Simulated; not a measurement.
# Au4Sb8, a composed functional: a self-consistent calculation at fixed positions

Program: an electronic-structure code (development build), plane waves with its own PAW datasets. The cell is strained, with displaced atoms. It was generated, and needn't be a real material.

## Input

Lengths are in Å, energies in eV and positions fractional. Keys for the starting density, mixing and convergence are left out.

```yaml
crystal:
  lattice:
    - [6.362503, -0.016032, 0.005465]
    - [-0.016032, 6.496687, 0.054713]
    - [0.005465, 0.054713, 6.48863]
  atoms:
    - { symbol: Au, position: [0.967994, 0.036956, 0.980955] }
    - { symbol: Au, position: [0.468052, 0.962683, 0.528329] }
    - { symbol: Au, position: [0.496307, 0.478432, 0.999865] }
    - { symbol: Au, position: [0.992205, 0.520086, 0.500571] }
    - { symbol: Sb, position: [0.38421, 0.348174, 0.387181] }
    - { symbol: Sb, position: [0.133458, 0.608055, 0.884012] }
    - { symbol: Sb, position: [0.892802, 0.114505, 0.648535] }
    - { symbol: Sb, position: [0.649279, 0.855175, 0.126539] }
    - { symbol: Sb, position: [0.620754, 0.653877, 0.613817] }
    - { symbol: Sb, position: [0.852449, 0.390077, 0.125594] }
    - { symbol: Sb, position: [0.142584, 0.876206, 0.397313] }
    - { symbol: Sb, position: [0.349576, 0.1434, 0.839504] }
kpoints:
  mp_grid: { grid: [3, 3, 3], shift: [0.0, 0.5, 0.0] }
magnetization:
  spin_polarized: false
scf:
  occupations: { method: cold, width: 0.1821 }
  lower_state_search: "off"
hamiltonian:
  pseudopotentials: { kind: paw }
  xc: { exchange: r2scan, correlation: pbe }
basis:
  ecutwfc: 500
```

## Result

- Free energy: -104630.7494 eV per cell, -8719.2291 eV per atom (its zero depends on the PAW datasets)
- Energy extrapolated to zero smearing: -104630.7447 eV per cell
- Valence electrons: 196
- k-points at the start of the run: 14
- Spin: not polarised

Electrons near each atom are the smooth valence density's integral over a sphere (radii in Å: Au 1.40, Sb 1.40). The spheres may overlap, only waves up to 11 Å⁻¹ are summed, and the values aren't ionic charges.

| Atom | Electrons |
|---|---|
| Au 1 | 18.37 |
| Au 2 | 18.57 |
| Au 3 | 18.24 |
| Au 4 | 18.10 |
| Sb 5 | 13.14 |
| Sb 6 | 13.19 |
| Sb 7 | 13.42 |
| Sb 8 | 13.14 |
| Sb 9 | 13.39 |
| Sb 10 | 13.32 |
| Sb 11 | 13.41 |
| Sb 12 | 13.29 |

Long-wave Fourier components of the smooth valence density, as its integral over the cell times exp(-iG·r), in electrons:

| h k l | d, Å | Re | Im |
|---|---|---|---|
| 0 1 0 | 6.496 | -0.60 | 0.49 |
| 0 0 1 | 6.488 | -2.75 | 8.93 |
| 1 0 0 | 6.362 | 0.34 | -0.63 |
| 0 1 1 | 4.630 | -3.18 | -3.38 |
| 1 -1 0 | 4.557 | 5.76 | 1.31 |
| 0 1 -1 | 4.552 | -8.18 | -18.8 |
| 1 0 1 | 4.547 | 8.52 | 10.8 |
| 1 0 -1 | 4.539 | -2.56 | 7.67 |
| 1 1 0 | 4.534 | -1.90 | -5.31 |
| 1 -1 -1 | 3.748 | 31.6 | 7.74 |
| 1 1 1 | 3.739 | 28.5 | 7.14 |
| 1 -1 1 | 3.711 | 20.8 | 11.4 |
| 1 1 -1 | 3.694 | 27.3 | 8.68 |
| 0 2 0 | 3.248 | 40.7 | 0.51 |

This state isn't known to be the ground state.
